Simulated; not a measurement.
# Al3F9Tl4Zr2S6, LDA: a self-consistent calculation at fixed positions

Program: an electronic-structure code (development build), plane waves with its own PAW datasets. The cell is a stack of two films. It was generated, and needn't be a real material.

## Input

Lengths are in Å, energies in eV and positions fractional. Keys for the starting density, mixing and convergence are left out.

```yaml
crystal:
  lattice:
    - [3.56154, 0.062701, 0.070622]
    - [-0.126995, -7.350844, 0.031852]
    - [0.331852, -0.073897, 17.259039]
  atoms:
    - { symbol: Al, position: [0.986667, 0.343505, 0.056617] }
    - { symbol: Al, position: [0.991179, 0.846906, 0.058946] }
    - { symbol: Al, position: [0.994506, 0.590759, 0.216487] }
    - { symbol: F, position: [0.996206, 0.603121, 0.034181] }
    - { symbol: F, position: [0.994041, 0.413117, 0.283799] }
    - { symbol: F, position: [0.988172, 0.41622, 0.145291] }
    - { symbol: F, position: [0.996172, 0.095372, 0.083378] }
    - { symbol: F, position: [0.984384, 0.769769, 0.15177] }
    - { symbol: F, position: [0.997145, 0.781693, 0.283817] }
    - { symbol: F, position: [0.498112, 0.345158, 0.058002] }
    - { symbol: F, position: [0.49251, 0.844872, 0.055927] }
    - { symbol: F, position: [0.484852, 0.596066, 0.214537] }
    - { symbol: Tl, position: [0.3775, 0.679512, 0.825569] }
    - { symbol: Tl, position: [0.86268, 0.613346, 0.619857] }
    - { symbol: Tl, position: [0.373741, 0.475062, 0.398116] }
    - { symbol: Tl, position: [0.8636, 0.967398, 0.394842] }
    - { symbol: Zr, position: [0.375557, 0.079801, 0.612763] }
    - { symbol: Zr, position: [0.872399, 0.20084, 0.830445] }
    - { symbol: S, position: [0.354557, 0.831899, 0.523923] }
    - { symbol: S, position: [0.857994, 0.456746, 0.925796] }
    - { symbol: S, position: [0.373187, 0.042513, 0.907029] }
    - { symbol: S, position: [0.858159, 0.239299, 0.537079] }
    - { symbol: S, position: [0.371259, 0.328182, 0.733266] }
    - { symbol: S, position: [0.867708, 0.958086, 0.710486] }
kpoints:
  mp_grid: { grid: [5, 3, 1], shift: [0.5, 0.5, 0.5] }
magnetization:
  spin_polarized: false
scf:
  occupations: { method: fermi_dirac }
  lower_state_search: "off"
hamiltonian:
  pseudopotentials: { kind: paw }
  xc: lda
basis:
  ecutwfc: 420
```

## Result

- Free energy: -66665.0780 eV per cell, -2777.7116 eV per atom (its zero depends on the PAW datasets)
- Energy extrapolated to zero smearing: -66665.0564 eV per cell
- Valence electrons: 184
- k-points at the start of the run: 8
- Spin: not polarised

Electrons near each atom are the smooth valence density's integral over a sphere (radii in Å: Al 1.40, F 0.96, Tl 1.40, Zr 1.40, S 1.32). The spheres may overlap, only waves up to 11 Å⁻¹ are summed, and the values aren't ionic charges.

| Atom | Electrons |
|---|---|
| Al 1 | 4.64 |
| Al 2 | 4.30 |
| Al 3 | 5.35 |
| F 4 | 6.79 |
| F 5 | 6.74 |
| F 6 | 6.87 |
| F 7 | 6.74 |
| F 8 | 6.87 |
| F 9 | 6.72 |
| F 10 | 6.81 |
| F 11 | 6.80 |
| F 12 | 6.82 |
| Tl 13 | 11.21 |
| Tl 14 | 11.22 |
| Tl 15 | 11.12 |
| Tl 16 | 11.17 |
| Zr 17 | 10.14 |
| Zr 18 | 10.06 |
| S 19 | 5.34 |
| S 20 | 5.36 |
| S 21 | 5.37 |
| S 22 | 5.37 |
| S 23 | 5.35 |
| S 24 | 5.36 |

Long-wave Fourier components of the smooth valence density, as its integral over the cell times exp(-iG·r), in electrons:

| h k l | d, Å | Re | Im |
|---|---|---|---|
| 0 0 1 | 17.248 | 8.30 | -4.09 |
| 0 0 2 | 8.624 | 0.01 | -11.4 |
| 0 1 0 | 7.347 | -12.5 | 8.40 |
| 0 1 1 | 6.783 | 3.12 | 14.3 |
| 0 1 -1 | 6.736 | -21.9 | -16.1 |
| 0 0 3 | 5.750 | -0.38 | -10.8 |
| 0 1 2 | 5.620 | 15.2 | -6.12 |
| 0 1 -2 | 5.566 | 5.59 | -6.02 |
| 0 1 3 | 4.549 | -4.62 | -6.89 |
| 0 1 -3 | 4.507 | 7.60 | 7.32 |
| 0 0 4 | 4.312 | -25.8 | -25.2 |
| 0 1 4 | 3.735 | -8.72 | -0.61 |
| 0 1 -4 | 3.703 | -5.30 | 7.70 |
| 0 2 0 | 3.674 | 7.03 | -2.54 |

This state isn't known to be the ground state.
